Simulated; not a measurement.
# Ir4Ge4Ce2, r2SCAN: a self-consistent calculation at fixed positions

Program: an electronic-structure code (development build), plane waves with its own PAW datasets. The cell is a slab in vacuum. It was generated, and needn't be a real material.

## Input

Lengths are in Å, energies in eV and positions fractional. Keys for the starting density, mixing and convergence are left out.

```yaml
crystal:
  lattice:
    - [4.266616, 0.0, 0.0]
    - [0.101819, -10.457995, 0.0]
    - [0.0, 0.0, 16.368863]
  atoms:
    - { symbol: Ir, position: [0.990896, 0.988366, 0.198156] }
    - { symbol: Ir, position: [0.460013, 0.014321, 0.06637] }
    - { symbol: Ge, position: [0.983489, 0.838135, 0.069958] }
    - { symbol: Ge, position: [0.540942, 0.122532, 0.19005] }
    - { symbol: Ce, position: [0.000146, 0.257589, 0.0754] }
    - { symbol: Ce, position: [0.503881, 0.71184, 0.20949] }
    - { symbol: Ge, position: [0.94533, 0.496542, 0.193756] }
    - { symbol: Ge, position: [0.474534, 0.493297, 0.073543] }
    - { symbol: Ir, position: [0.002941, 0.633634, 0.07293] }
    - { symbol: Ir, position: [0.47827, 0.359769, 0.195158] }
kpoints:
  mp_grid: { grid: [4, 2, 1], shift: [0.5, 0.5, 0.0] }
magnetization:
  spin_polarized: false
scf:
  occupations: { method: cold, width: 0.0707 }
  lower_state_search: standard
hamiltonian:
  pseudopotentials: { kind: paw }
  xc: r2scan
basis:
  ecutwfc: 500
```

## Result

- Free energy: -78182.1413 eV per cell, -7818.2141 eV per atom (its zero depends on the PAW datasets)
- Energy extrapolated to zero smearing: -78182.1405 eV per cell
- Valence electrons: 148
- k-points at the start of the run: 4
- Spin: not polarised

Electrons near each atom are the smooth valence density's integral over a sphere (radii in Å: Ir 1.40, Ge 1.40, Ce 1.40). The spheres may overlap, only waves up to 11 Å⁻¹ are summed, and the values aren't ionic charges.

| Atom | Electrons |
|---|---|
| Ir 1 | 15.82 |
| Ir 2 | 15.80 |
| Ge 3 | 13.29 |
| Ge 4 | 13.35 |
| Ce 5 | 9.24 |
| Ce 6 | 9.20 |
| Ge 7 | 13.19 |
| Ge 8 | 13.13 |
| Ir 9 | 16.25 |
| Ir 10 | 16.06 |

Long-wave Fourier components of the smooth valence density, as the integral over the cell of the density times exp(-iG·r), in electrons:

| h k l | d, Å | Re | Im |
|---|---|---|---|
| 0 0 1 | 16.369 | 89.0 | -99.8 |
| 0 1 0 | 10.458 | -2.00 | 0.16 |
| 0 1 1 | 8.813 | -6.33 | 7.09 |
| 0 1 -1 | 8.813 | 4.11 | 3.31 |
| 0 0 2 | 8.184 | -10.8 | -95.5 |
| 0 1 2 | 6.445 | 0.42 | 16.3 |
| 0 1 -2 | 6.445 | 1.00 | 11.5 |
| 0 0 3 | 5.456 | -38.4 | -27.4 |
| 0 2 0 | 5.229 | 27.5 | -3.47 |
| 0 2 1 | 4.981 | 14.7 | -23.0 |
| 0 2 -1 | 4.981 | 17.1 | 16.1 |
| 0 1 3 | 4.838 | 15.2 | 15.0 |
| 0 1 -3 | 4.838 | -11.1 | 11.8 |
| 0 2 2 | 4.406 | -7.38 | -21.0 |

This state isn't known to be the ground state. Spin polarisation was switched off, and a magnetic state may lie much lower.
